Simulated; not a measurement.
# W2Li2O8Ni, PBE +U: a self-consistent calculation at fixed positions

Program: an electronic-structure code (development build), plane waves with its own PAW datasets. The cell is a slab in vacuum. It was generated, and needn't be a real material.

## Input

Lengths are in Å, energies in eV and positions fractional. Keys for the starting density, mixing and convergence are left out.

```yaml
crystal:
  lattice:
    - [5.690225, 0.0, 0.0]
    - [1.892898, 5.809123, 0.0]
    - [0.0, 0.0, 14.063807]
  atoms:
    - { symbol: W, position: [0.282883, 0.729757, 0.193685] }
    - { symbol: W, position: [0.420394, 0.378052, 0.035226] }
    - { symbol: Li, position: [0.92653, 0.284054, 0.122087] }
    - { symbol: Li, position: [0.787768, 0.797022, 0.107865] }
    - { symbol: O, position: [0.051645, 0.032173, 0.101544] }
    - { symbol: O, position: [0.576124, 0.111488, 0.134906] }
    - { symbol: O, position: [0.407436, 0.93328, 0.260204] }
    - { symbol: O, position: [0.859257, 0.350831, 0.264443] }
    - { symbol: O, position: [0.312931, 0.482056, 0.286595] }
    - { symbol: O, position: [0.925899, 0.809601, 0.263788] }
    - { symbol: O, position: [0.577815, 0.568753, 0.119597] }
    - { symbol: O, position: [0.117481, 0.514273, 0.101217] }
    - { symbol: Ni, position: [0.619509, 0.112058, 0.270089] }
kpoints:
  mp_grid: { grid: [4, 3, 1], shift: [0.0, 0.0, 0.0] }
magnetization:
  spin_polarized: false
scf:
  occupations: { method: fermi_dirac, width: 0.0669 }
  lower_state_search: "off"
hamiltonian:
  pseudopotentials: { kind: paw }
  xc: pbe
  hubbard:
    projectors: all-electron-ortho-atomic
    sites: [{ species: Ni, l: d, u: 6.4, j: 0.59 }]
basis:
  ecutwfc: 420
```

## Result

- Free energy: -31542.6218 eV per cell, -2426.3555 eV per atom (its zero depends on the PAW datasets)
- Energy extrapolated to zero smearing: -31542.5065 eV per cell
- Valence electrons: 100
- k-points at the start of the run: 7
- Spin: not polarised

Electrons near each atom are the smooth valence density's integral over a sphere (radii in Å: W 1.40, Li 1.40, O 0.95, Ni 1.38). The spheres may overlap, only waves up to 11 Å⁻¹ are summed, and the values aren't ionic charges.

| Atom | Electrons |
|---|---|
| W 1 | 12.63 |
| W 2 | 12.33 |
| Li 3 | 4.76 |
| Li 4 | 3.01 |
| O 5 | 5.54 |
| O 6 | 5.51 |
| O 7 | 5.65 |
| O 8 | 5.24 |
| O 9 | 5.45 |
| O 10 | 5.42 |
| O 11 | 5.68 |
| O 12 | 5.65 |
| Ni 13 | 17.55 |

Eigenvalues of the Hubbard occupation matrices (for one spin):

- Ni 13 3d: 0.49 0.79 0.98 0.99 0.99

Long-wave Fourier components of the smooth valence density, as the integral over the cell of the density times exp(-iG·r), in electrons:

| h k l | d, Å | Re | Im |
|---|---|---|---|
| 0 0 1 | 14.064 | 34.6 | -76.2 |
| 0 0 2 | 7.032 | -33.1 | -31.0 |
| 0 1 0 | 5.809 | 0.69 | -6.91 |
| 1 0 0 | 5.410 | -19.3 | -3.33 |
| 0 1 1 | 5.369 | -10.4 | -10.9 |
| 0 1 -1 | 5.369 | -7.74 | 3.87 |
| 1 0 1 | 5.050 | -4.31 | 5.79 |
| 1 0 -1 | 5.050 | -6.90 | -20.9 |
| 1 1 0 | 4.763 | 11.8 | 26.1 |
| 0 0 3 | 4.688 | -1.86 | 11.6 |
| 1 1 1 | 4.511 | 25.0 | -1.35 |
| 1 1 -1 | 4.511 | -10.7 | 14.8 |
| 0 1 2 | 4.479 | -12.6 | -0.02 |
| 0 1 -2 | 4.479 | -20.2 | -10.7 |

This state isn't known to be the ground state. Spin polarisation was switched off, and a magnetic state may lie much lower.
